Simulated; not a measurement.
# Sb4Ca8, r2SCAN: a self-consistent calculation at fixed positions

Program: an electronic-structure code (development build), plane waves with its own PAW datasets. The cell is strained, with displaced atoms. It was generated, and needn't be a real material.

## Input

Lengths are in Å, energies in eV and positions fractional. Keys for the starting density, mixing and convergence are left out.

```yaml
crystal:
  lattice:
    - [-0.02042, 9.531841, 0.088474]
    - [4.529419, -0.01021, 0.037043]
    - [2.194877, 2.300558, -8.267878]
  atoms:
    - { symbol: Sb, position: [0.058918, 0.119963, 0.760153] }
    - { symbol: Sb, position: [0.566131, 0.128077, 0.741168] }
    - { symbol: Ca, position: [0.323464, 0.668952, 0.687464] }
    - { symbol: Ca, position: [0.836419, 0.665611, 0.690278] }
    - { symbol: Ca, position: [0.156311, 0.298366, 0.374228] }
    - { symbol: Ca, position: [0.652324, 0.334802, 0.344272] }
    - { symbol: Ca, position: [0.252737, 0.99615, 0.992434] }
    - { symbol: Ca, position: [0.738408, 0.969139, 0.997942] }
    - { symbol: Ca, position: [0.006943, 0.532326, 0.994652] }
    - { symbol: Ca, position: [0.509812, 0.45021, 0.007459] }
    - { symbol: Sb, position: [0.428224, 0.842675, 0.284825] }
    - { symbol: Sb, position: [0.96105, 0.90003, 0.27893] }
kpoints:
  mp_grid: { grid: [2, 4, 2], shift: [0.5, 0.0, 0.5] }
magnetization:
  spin_polarized: false
scf:
  occupations: { method: cold, width: 0.2302 }
  lower_state_search: "off"
hamiltonian:
  pseudopotentials: { kind: paw }
  xc: r2scan
basis:
  ecutwfc: 500
```

## Result

- Free energy: -40581.0301 eV per cell, -3381.7525 eV per atom (its zero depends on the PAW datasets)
- Energy extrapolated to zero smearing: -40581.0406 eV per cell
- Valence electrons: 140
- k-points at the start of the run: 8
- Spin: not polarised

Electrons near each atom are the smooth valence density's integral over a sphere (radii in Å: Sb 1.40, Ca 1.40). The spheres may overlap, only waves up to 11 Å⁻¹ are summed, and the values aren't ionic charges.

| Atom | Electrons |
|---|---|
| Sb 1 | 13.37 |
| Sb 2 | 13.30 |
| Ca 3 | 8.39 |
| Ca 4 | 8.38 |
| Ca 5 | 8.38 |
| Ca 6 | 8.34 |
| Ca 7 | 8.52 |
| Ca 8 | 8.51 |
| Ca 9 | 8.55 |
| Ca 10 | 8.53 |
| Sb 11 | 13.26 |
| Sb 12 | 13.23 |

Long-wave Fourier components of the smooth valence density, as its integral over the cell times exp(-iG·r), in electrons:

| h k l | d, Å | Re | Im |
|---|---|---|---|
| 1 0 0 | 9.207 | 0.90 | -2.49 |
| 0 0 1 | 8.307 | 12.7 | 3.72 |
| 1 0 1 | 7.158 | -1.52 | 2.74 |
| 1 0 -1 | 5.499 | 1.88 | 0.41 |
| 2 0 0 | 4.603 | 21.1 | -5.59 |
| 2 0 1 | 4.558 | 11.7 | -5.96 |
| 0 1 0 | 4.387 | 19.3 | 0.43 |
| 0 1 1 | 4.352 | 13.7 | 0.42 |
| 1 0 2 | 4.218 | 2.16 | 2.61 |
| 0 0 2 | 4.153 | -27.6 | 13.5 |
| 1 -1 0 | 4.070 | 1.82 | -3.48 |
| 1 1 1 | 4.042 | -5.34 | -2.53 |
| 1 1 0 | 3.859 | 5.03 | 0.10 |
| 1 -1 -1 | 3.835 | -0.29 | -1.31 |

This state isn't known to be the ground state.
